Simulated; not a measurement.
# Ca2H2I2, PBE: a self-consistent calculation at fixed positions

Program: an electronic-structure code (development build), plane waves with its own PAW datasets. The cell matches entry 9009167 of the Crystallography Open Database, at 1.026 times its volume per atom.

## Input

Lengths are in Å, energies in eV and positions fractional. Keys for the starting density, mixing and convergence are left out.

```yaml
crystal:
  lattice:
    - [4.10604, 0.0, 0.0]
    - [0.0, 4.10604, 0.0]
    - [0.0, 0.0, 9.017957]
  atoms:
    - { symbol: Ca, position: [0.0, 0.5, 0.16] }
    - { symbol: Ca, position: [0.5, 0.0, 0.84] }
    - { symbol: H, position: [0.0, 0.0, 0.0] }
    - { symbol: H, position: [0.5, 0.5, 0.0] }
    - { symbol: I, position: [0.0, 0.5, 0.675] }
    - { symbol: I, position: [0.5, 0.0, 0.325] }
kpoints:
  mp_grid: { grid: [5, 5, 2], shift: [0.0, 0.0, 0.5] }
magnetization:
  spin_polarized: false
scf:
  occupations: { method: fermi_dirac }
  lower_state_search: "off"
hamiltonian:
  pseudopotentials: { kind: paw }
  xc: pbe
basis:
  ecutwfc: 420
```

## Result

- Free energy: -18697.7404 eV per cell, -3116.2901 eV per atom (its zero depends on the PAW datasets)
- Energy extrapolated to zero smearing: -18697.7404 eV per cell
- Valence electrons: 56
- k-points at the start of the run: 6
- Spin: not polarised

Electrons near each atom are the smooth valence density's integral over a sphere (radii in Å: Ca 1.40, H 0.66, I 1.40). The spheres may overlap, only waves up to 11 Å⁻¹ are summed, and the values aren't ionic charges.

| Atom | Electrons |
|---|---|
| Ca 1 | 8.33 |
| Ca 2 | 8.33 |
| H 3 | 0.62 |
| H 4 | 0.62 |
| I 5 | 15.15 |
| I 6 | 15.15 |

Long-wave Fourier components of the smooth valence density, as its integral over the cell times exp(-iG·r), in electrons:

| h k l | d, Å | Re | Im |
|---|---|---|---|
| 0 0 1 | 9.018 | -2.68 | 0.00 |
| 0 0 2 | 4.509 | -19.8 | 0.00 |
| 0 1 1 | 3.737 | 0.00 | -10.4 |
| 0 1 -1 | 3.737 | 0.00 | 10.4 |
| 1 0 1 | 3.737 | 0.00 | 10.4 |
| 1 0 -1 | 3.737 | 0.00 | -10.4 |
| 0 1 2 | 3.036 | 0.00 | 26.8 |
| 0 1 -2 | 3.036 | 0.00 | -26.8 |
| 1 0 2 | 3.036 | 0.00 | -26.8 |
| 1 0 -2 | 3.036 | 0.00 | 26.8 |
| 0 0 3 | 3.006 | 10.4 | 0.00 |
| 1 1 0 | 2.903 | -28.9 | 0.00 |
| 1 -1 0 | 2.903 | -28.9 | 0.00 |
| 1 1 1 | 2.764 | 4.38 | 0.00 |

This state isn't known to be the ground state.
